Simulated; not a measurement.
# Ta2C, PBE0: a self-consistent calculation at fixed positions

Program: an electronic-structure code (development build), plane waves with its own PAW datasets. The cell matches entry 8101059 of the Crystallography Open Database, at 0.995 times its volume per atom.

## Input

Lengths are in Å, energies in eV and positions fractional. Keys for the starting density, mixing and convergence are left out.

```yaml
crystal:
  lattice:
    - [3.100978, 0.0, 0.0]
    - [-1.550489, 2.685527, 0.0]
    - [0.0, 0.0, 4.938561]
  atoms:
    - { symbol: Ta, position: [0.3333, 0.6667, 0.25201] }
    - { symbol: Ta, position: [0.6667, 0.3333, 0.74799] }
    - { symbol: C, position: [0.0, 0.0, 0.0] }
kpoints:
  mp_grid: { grid: [4, 4, 2], shift: [0, 0, 0] }
magnetization:
  spin_polarized: false
scf:
  occupations: { method: methfessel_paxton, width: 0.0651 }
hamiltonian:
  pseudopotentials: { kind: paw }
  xc: pbe0
basis:
  ecutwfc: 420
```

## Result

The hybrid ran on the mesh above. Its free energy and density were then corrected to a 7×7×4 mesh, by adding the change that a PBE run showed between the two meshes.

- Free energy: -20113.9957 eV per cell, -6704.6652 eV per atom (its zero depends on the PAW datasets)
- Valence electrons: 30
- k-points at the start of the run: 14
- Spin: not polarised

Electrons near each atom are the smooth valence density's integral over a sphere (radii in Å: Ta 1.40, C 1.06). The spheres may overlap, only waves up to 11 Å⁻¹ are summed, and the values aren't ionic charges.

| Atom | Electrons |
|---|---|
| Ta 1 | 11.41 |
| Ta 2 | 11.41 |
| C 3 | 4.20 |

Long-wave Fourier components of the smooth valence density, as its integral over the cell times exp(-iG·r), in electrons:

| h k l | d, Å | Re | Im |
|---|---|---|---|
| 0 0 1 | 4.939 | 2.98 | 0.00 |
| 1 0 0 | 2.686 | -3.54 | 0.00 |
| 0 1 0 | 2.686 | -3.54 | 0.00 |
| 1 -1 0 | 2.686 | -3.55 | 0.00 |
| 0 0 2 | 2.469 | -7.99 | 0.00 |
| 1 0 1 | 2.359 | -6.17 | 0.00 |
| 1 0 -1 | 2.359 | 9.75 | 0.00 |
| 0 1 1 | 2.359 | 9.75 | 0.00 |
| 0 1 -1 | 2.359 | -6.17 | 0.00 |
| 1 -1 1 | 2.359 | 9.75 | 0.00 |
| 1 -1 -1 | 2.359 | -6.17 | 0.00 |
| 1 0 2 | 1.818 | 3.72 | 0.00 |
| 1 0 -2 | 1.818 | 3.69 | 0.00 |
| 0 1 2 | 1.818 | 3.69 | 0.00 |

This state isn't known to be the ground state.
